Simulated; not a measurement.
# RbScSe2, BLYP: a self-consistent calculation at fixed positions

Program: an electronic-structure code (development build), plane waves with its own PAW datasets. The cell is a known structure type with other elements put in, then strained and with its atoms displaced. It was generated, and needn't be a real material.

## Input

Lengths are in Å, energies in eV and positions fractional. Keys for the starting density, mixing and convergence are left out.

```yaml
crystal:
  lattice:
    - [1.901299, 3.481414, -0.056311]
    - [-2.113907, 3.604163, -0.01216]
    - [-0.016189, -2.439806, 7.840072]
  atoms:
    - { symbol: Rb, position: [0.004034, 0.993765, 0.998851] }
    - { symbol: Sc, position: [0.501757, 0.511946, 0.504829] }
    - { symbol: Se, position: [0.248502, 0.211369, 0.689797] }
    - { symbol: Se, position: [0.776623, 0.786502, 0.319085] }
kpoints:
  mp_grid: { grid: [5, 5, 3], shift: [0.0, 0.0, 0.0] }
magnetization:
  spin_polarized: false
scf:
  occupations: { method: fermi_dirac }
  lower_state_search: "off"
hamiltonian:
  pseudopotentials: { kind: paw }
  xc: blyp
basis:
  ecutwfc: 420
```

## Result

- Free energy: -16388.3020 eV per cell, -4097.0755 eV per atom (its zero depends on the PAW datasets)
- Energy extrapolated to zero smearing: -16388.3019 eV per cell
- Valence electrons: 52
- k-points at the start of the run: 38
- Spin: not polarised

Electrons near each atom are the smooth valence density's integral over a sphere (radii in Å: Rb 1.40, Sc 1.40, Se 1.40). The spheres may overlap, only waves up to 11 Å⁻¹ are summed, and the values aren't ionic charges.

| Atom | Electrons |
|---|---|
| Rb 1 | 7.48 |
| Sc 2 | 9.44 |
| Se 3 | 15.15 |
| Se 4 | 15.14 |

Long-wave Fourier components of the smooth valence density, as its integral over the cell times exp(-iG·r), in electrons:

| h k l | d, Å | Re | Im |
|---|---|---|---|
| 0 0 1 | 7.815 | -14.0 | 0.68 |
| 0 0 2 | 3.907 | -4.52 | 0.60 |
| 0 1 0 | 3.547 | 3.64 | 0.77 |
| 1 1 -1 | 3.508 | -0.08 | 0.34 |
| 0 1 -1 | 3.417 | -11.6 | -0.97 |
| 1 1 0 | 3.367 | -10.7 | 1.09 |
| 1 0 0 | 3.351 | 0.03 | -0.22 |
| 1 0 -1 | 3.292 | -10.6 | 1.11 |
| 0 1 1 | 3.071 | 28.5 | -0.85 |
| 1 1 -2 | 3.057 | 30.3 | -0.48 |
| 1 0 1 | 2.904 | 28.8 | -2.34 |
| 0 1 -2 | 2.833 | 9.35 | 0.92 |
| 1 1 1 | 2.796 | 11.8 | -0.63 |
| 1 0 -2 | 2.792 | 11.7 | -0.77 |

This state isn't known to be the ground state.
